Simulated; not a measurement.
# Bi2O4Br2Sr2, HSE06: a self-consistent calculation at fixed positions

Program: an electronic-structure code (development build), plane waves with its own PAW datasets. The cell is a crystal's, with a point defect. It was generated, and needn't be a real material.

## Input

Lengths are in Å, energies in eV and positions fractional. Keys for the starting density, mixing and convergence are left out.

```yaml
crystal:
  lattice:
    - [5.982447, 0.165082, 0.066144]
    - [2.807689, -6.354547, -0.073751]
    - [-0.064749, -0.094057, -5.7174]
  atoms:
    - { symbol: Bi, position: [0.122715, 0.85254, 0.749606] }
    - { symbol: Bi, position: [0.949213, 0.157714, 0.247776] }
    - { symbol: O, position: [0.220625, 0.004209, 0.997269] }
    - { symbol: Br, position: [0.805565, 0.97098, 0.536154] }
    - { symbol: O, position: [0.783306, 0.012591, 0.032437] }
    - { symbol: O, position: [0.276735, 0.948385, 0.548051] }
    - { symbol: Br, position: [0.729499, 0.517963, 0.733146] }
    - { symbol: O, position: [0.256521, 0.510533, 0.245123] }
    - { symbol: Sr, position: [0.375269, 0.196098, 0.771303] }
    - { symbol: Sr, position: [0.614385, 0.782779, 0.209086] }
kpoints:
  mp_grid: { grid: [2, 2, 2], shift: [0, 0, 0] }
magnetization:
  spin_polarized: false
scf:
  occupations: { method: fermi_dirac }
hamiltonian:
  pseudopotentials: { kind: paw }
  xc: hse06
basis:
  ecutwfc: 420
```

## Result

The hybrid ran on the mesh above. Its free energy and density were then corrected to a 3×3×3 mesh, by adding the change that a PBE run showed between the two meshes.

- Free energy: -39728.5556 eV per cell, -3972.8556 eV per atom (its zero depends on the PAW datasets)
- Valence electrons: 88
- k-points at the start of the run: 8
- Spin: not polarised

Electrons near each atom are the smooth valence density's integral over a sphere (radii in Å: Bi 1.40, O 0.95, Br 1.40, Sr 1.40). The spheres may overlap, only waves up to 11 Å⁻¹ are summed, and the values aren't ionic charges.

| Atom | Electrons |
|---|---|
| Bi 1 | 13.96 |
| Bi 2 | 12.85 |
| O 3 | 5.85 |
| Br 4 | 6.90 |
| O 5 | 5.72 |
| O 6 | 5.95 |
| Br 7 | 6.10 |
| O 8 | 5.37 |
| Sr 9 | 8.09 |
| Sr 10 | 8.02 |

Long-wave Fourier components of the smooth valence density, as the integral over the cell of the density times exp(-iG·r), in electrons:

| h k l | d, Å | Re | Im |
|---|---|---|---|
| 0 1 0 | 6.427 | 29.3 | 3.21 |
| 0 0 1 | 5.714 | 3.26 | 1.68 |
| 1 0 0 | 5.537 | 11.0 | -6.03 |
| 1 1 0 | 5.306 | 13.1 | -6.54 |
| 0 1 1 | 4.340 | -3.61 | 1.55 |
| 0 1 -1 | 4.204 | 8.47 | -6.18 |
| 1 0 -1 | 4.044 | -10.5 | 3.40 |
| 1 0 1 | 3.912 | 10.1 | -1.64 |
| 1 1 -1 | 3.899 | 1.47 | -0.15 |
| 1 1 1 | 3.878 | -3.46 | 1.77 |
| 1 -1 0 | 3.577 | 8.12 | -0.17 |
| 1 2 0 | 3.394 | 9.99 | -2.88 |
| 0 2 0 | 3.213 | 9.90 | 0.84 |
| 1 -1 -1 | 3.087 | -30.7 | 5.31 |

This state isn't known to be the ground state.
